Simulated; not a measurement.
# Co2CrGa, PBE: a self-consistent calculation at fixed positions

Program: an electronic-structure code (development build), plane waves with its own PAW datasets. The cell is strained, with displaced atoms. It was generated, and needn't be a real material.

## Input

Lengths are in Å, energies in eV and positions fractional. Keys for the starting density, mixing and convergence are left out.

```yaml
crystal:
  lattice:
    - [0.065335, 3.037451, 2.917507]
    - [2.957041, -0.041108, 3.02395]
    - [2.875305, 3.062157, 0.040629]
  atoms:
    - { symbol: Co, position: [0.23634, 0.252565, 0.239952] }
    - { symbol: Co, position: [0.779721, 0.739442, 0.748946] }
    - { symbol: Cr, position: [0.006669, 0.008141, 0.989399] }
    - { symbol: Ga, position: [0.501829, 0.506248, 0.492884] }
kpoints:
  mp_grid: { grid: [5, 5, 5], shift: [0.0, 0.0, 0.0] }
magnetization:
  spin_polarized: false
scf:
  occupations: { method: fermi_dirac }
  lower_state_search: "off"
hamiltonian:
  pseudopotentials: { kind: paw }
  xc: pbe
basis:
  ecutwfc: 420
```

## Result

- Free energy: -17412.6343 eV per cell, -4353.1586 eV per atom (its zero depends on the PAW datasets)
- Energy extrapolated to zero smearing: -17412.4838 eV per cell
- Valence electrons: 61
- k-points at the start of the run: 63
- Spin: not polarised

Electrons near each atom are the smooth valence density's integral over a sphere (radii in Å: Co 1.39, Cr 1.40, Ga 1.40). The spheres may overlap, only waves up to 11 Å⁻¹ are summed, and the values aren't ionic charges.

| Atom | Electrons |
|---|---|
| Co 1 | 16.77 |
| Co 2 | 16.77 |
| Cr 3 | 13.42 |
| Ga 4 | 12.38 |

Long-wave Fourier components of the smooth valence density, as the integral over the cell of the density times exp(-iG·r), in electrons:

| h k l | d, Å | Re | Im |
|---|---|---|---|
| 0 1 0 | 3.513 | -0.68 | -0.17 |
| 1 1 1 | 3.452 | -2.90 | -0.24 |
| 0 0 1 | 3.381 | 1.15 | 0.27 |
| 1 0 0 | 3.346 | 4.03 | -0.49 |
| 1 0 1 | 3.070 | -6.48 | 0.94 |
| 1 1 0 | 2.947 | -6.70 | -0.69 |
| 0 1 1 | 2.881 | -6.69 | -1.30 |
| 0 1 -1 | 2.149 | 34.5 | -1.64 |
| 1 2 1 | 2.114 | 34.1 | -0.17 |
| 1 -1 0 | 2.106 | 33.6 | -1.22 |
| 2 1 1 | 2.103 | 33.3 | -1.38 |
| 1 1 2 | 2.096 | 33.6 | 1.42 |
| 1 0 -1 | 2.010 | 32.4 | -2.72 |
| 1 -1 1 | 1.856 | 3.16 | -0.16 |

This state isn't known to be the ground state. Spin polarisation was switched off, and a magnetic state may lie much lower.
